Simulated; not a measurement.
# Sc4As2O8Li2, r2SCAN: a self-consistent calculation at fixed positions

Program: an electronic-structure code (development build), plane waves with its own PAW datasets. The cell is a known structure type with other elements put in, at an estimated volume. It was generated, and needn't be a real material.

## Input

Lengths are in Å, energies in eV and positions fractional. Keys for the starting density, mixing and convergence are left out.

```yaml
crystal:
  lattice:
    - [5.196737, 0.0, 0.0]
    - [2.598369, -5.227537, 0.0]
    - [0.0, 0.0, -7.074205]
  atoms:
    - { symbol: Sc, position: [0.3959, 0.2082, 0.0] }
    - { symbol: Sc, position: [0.6041, 0.7918, 0.5] }
    - { symbol: As, position: [0.3104, 0.3792, 0.5551] }
    - { symbol: As, position: [0.6896, 0.6208, 0.0551] }
    - { symbol: O, position: [0.1679, 0.6642, 0.5228] }
    - { symbol: O, position: [0.8321, 0.3358, 0.0228] }
    - { symbol: Sc, position: [0.9422, 0.1156, 0.3465] }
    - { symbol: Sc, position: [0.0578, 0.8844, 0.8465] }
    - { symbol: O, position: [0.3682, 0.2636, 0.3581] }
    - { symbol: O, position: [0.6318, 0.7364, 0.8581] }
    - { symbol: Li, position: [0.7935, 0.413, 0.7676] }
    - { symbol: Li, position: [0.2065, 0.587, 0.2676] }
    - { symbol: O, position: [0.1182, 0.2922, 0.6604] }
    - { symbol: O, position: [0.8818, 0.7078, 0.1604] }
    - { symbol: O, position: [0.5896, 0.2922, 0.6604] }
    - { symbol: O, position: [0.4104, 0.7078, 0.1604] }
kpoints:
  mp_grid: { grid: [4, 4, 3], shift: [0.0, 0.5, 0.0] }
magnetization:
  spin_polarized: false
scf:
  occupations: { method: cold, width: 0.0862 }
  lower_state_search: "off"
hamiltonian:
  pseudopotentials: { kind: paw }
  xc: r2scan
basis:
  ecutwfc: 500
```

## Result

- Free energy: -23240.2841 eV per cell, -1452.5178 eV per atom (its zero depends on the PAW datasets)
- Energy extrapolated to zero smearing: -23240.2789 eV per cell
- Valence electrons: 128
- k-points at the start of the run: 12
- Spin: not polarised

Electrons near each atom are the smooth valence density's integral over a sphere (radii in Å: Sc 1.40, As 1.40, O 0.95, Li 1.40). The spheres may overlap, only waves up to 11 Å⁻¹ are summed, and the values aren't ionic charges.

| Atom | Electrons |
|---|---|
| Sc 1 | 9.45 |
| Sc 2 | 9.45 |
| As 3 | 20.34 |
| As 4 | 20.34 |
| O 5 | 6.11 |
| O 6 | 6.11 |
| Sc 7 | 9.43 |
| Sc 8 | 9.43 |
| O 9 | 6.10 |
| O 10 | 6.10 |
| Li 11 | 5.76 |
| Li 12 | 5.76 |
| O 13 | 6.13 |
| O 14 | 6.13 |
| O 15 | 6.13 |
| O 16 | 6.13 |

Long-wave Fourier components of the smooth valence density, as its integral over the cell times exp(-iG·r), in electrons:

| h k l | d, Å | Re | Im |
|---|---|---|---|
| 0 1 0 | 5.228 | -17.4 | 0.00 |
| 1 1 0 | 4.654 | -8.46 | 0.00 |
| 1 0 0 | 4.654 | -8.46 | 0.00 |
| 0 1 1 | 4.204 | 6.87 | 14.1 |
| 0 1 -1 | 4.204 | -6.87 | 14.1 |
| 1 0 1 | 3.888 | 4.23 | 21.9 |
| 1 0 -1 | 3.888 | -4.23 | 21.9 |
| 1 1 1 | 3.888 | -4.23 | -21.9 |
| 1 1 -1 | 3.888 | 4.23 | -21.9 |
| 0 0 2 | 3.537 | 21.1 | -9.83 |
| 0 1 2 | 2.929 | -9.60 | 21.6 |
| 0 1 -2 | 2.929 | -9.60 | -21.6 |
| 1 2 0 | 2.894 | 24.5 | 0.00 |
| 1 -1 0 | 2.894 | 24.5 | 0.00 |

This state isn't known to be the ground state.
